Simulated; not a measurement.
# IYbBi2O4, r2SCAN: a self-consistent calculation at fixed positions

Program: an electronic-structure code (development build), plane waves with its own PAW datasets. The cell matches entry 1526555 of the Crystallography Open Database, at 1.022 times its volume per atom.

## Input

Lengths are in Å, energies in eV and positions fractional. Keys for the starting density, mixing and convergence are left out.

```yaml
crystal:
  lattice:
    - [3.902515, 0.0, 0.0]
    - [0.0, 3.902515, 0.0]
    - [0.0, 0.0, 9.615798]
  atoms:
    - { symbol: I, position: [0.0, 0.0, 0.5] }
    - { symbol: Yb, position: [0.0, 0.0, 0.0], spin: 1.0 }
    - { symbol: Bi, position: [0.5, 0.5, 0.7429] }
    - { symbol: Bi, position: [0.5, 0.5, 0.2571] }
    - { symbol: O, position: [0.5, 0.0, 0.862] }
    - { symbol: O, position: [0.0, 0.5, 0.862] }
    - { symbol: O, position: [0.5, 0.0, 0.138] }
    - { symbol: O, position: [0.0, 0.5, 0.138] }
kpoints:
  mp_grid: { grid: [5, 5, 2], shift: [0.5, 0.5, 0.5] }
magnetization:
  spin_polarized: true
scf:
  occupations: { method: methfessel_paxton, width: 0.1143 }
hamiltonian:
  pseudopotentials: { kind: paw }
  xc: r2scan
basis:
  ecutwfc: 500
```

## Result

- Free energy: -48435.4804 eV per cell, -6054.4351 eV per atom (its zero depends on the PAW datasets)
- Energy extrapolated to zero smearing: -48435.4804 eV per cell
- Valence electrons: 95
- k-points at the start of the run: 6
- Spin: collinear
- Total spin moment of the cell: about 1.0 μB

Electrons near each atom are the smooth valence density's integral over a sphere (radii in Å: I 1.40, Yb 1.40, Bi 1.40, O 0.95). The spheres may overlap, only waves up to 11 Å⁻¹ are summed, and the values aren't ionic charges. The spin moments are the program's own, from other spheres that don't overlap.

| Atom | Electrons | Spin moment, μB |
|---|---|---|
| I 1 | 15.15 | 0.00 |
| Yb 2 | 21.94 | 0.91 |
| Bi 3 | 12.67 | 0.00 |
| Bi 4 | 12.67 | 0.00 |
| O 5 | 5.71 | 0.02 |
| O 6 | 5.71 | 0.02 |
| O 7 | 5.71 | 0.02 |
| O 8 | 5.71 | 0.02 |

Long-wave Fourier components of the smooth valence density, as its integral over the cell times exp(-iG·r), in electrons:

| h k l | d, Å | Re | Im |
|---|---|---|---|
| 0 0 1 | 9.616 | 20.7 | 0.00 |
| 0 0 2 | 4.808 | 7.93 | 0.00 |
| 0 1 0 | 3.902 | 11.3 | 0.00 |
| 1 0 0 | 3.902 | 11.3 | 0.00 |
| 0 1 1 | 3.616 | 7.23 | 0.00 |
| 0 1 -1 | 3.616 | 7.23 | 0.00 |
| 1 0 1 | 3.616 | 7.23 | 0.00 |
| 1 0 -1 | 3.616 | 7.23 | 0.00 |
| 0 0 3 | 3.205 | -7.71 | 0.00 |
| 0 1 2 | 3.030 | 42.4 | 0.00 |
| 0 1 -2 | 3.030 | 42.4 | 0.00 |
| 1 0 2 | 3.030 | 42.4 | 0.00 |
| 1 0 -2 | 3.030 | 42.4 | 0.00 |
| 1 1 0 | 2.760 | 21.9 | 0.00 |

This state isn't known to be the ground state.
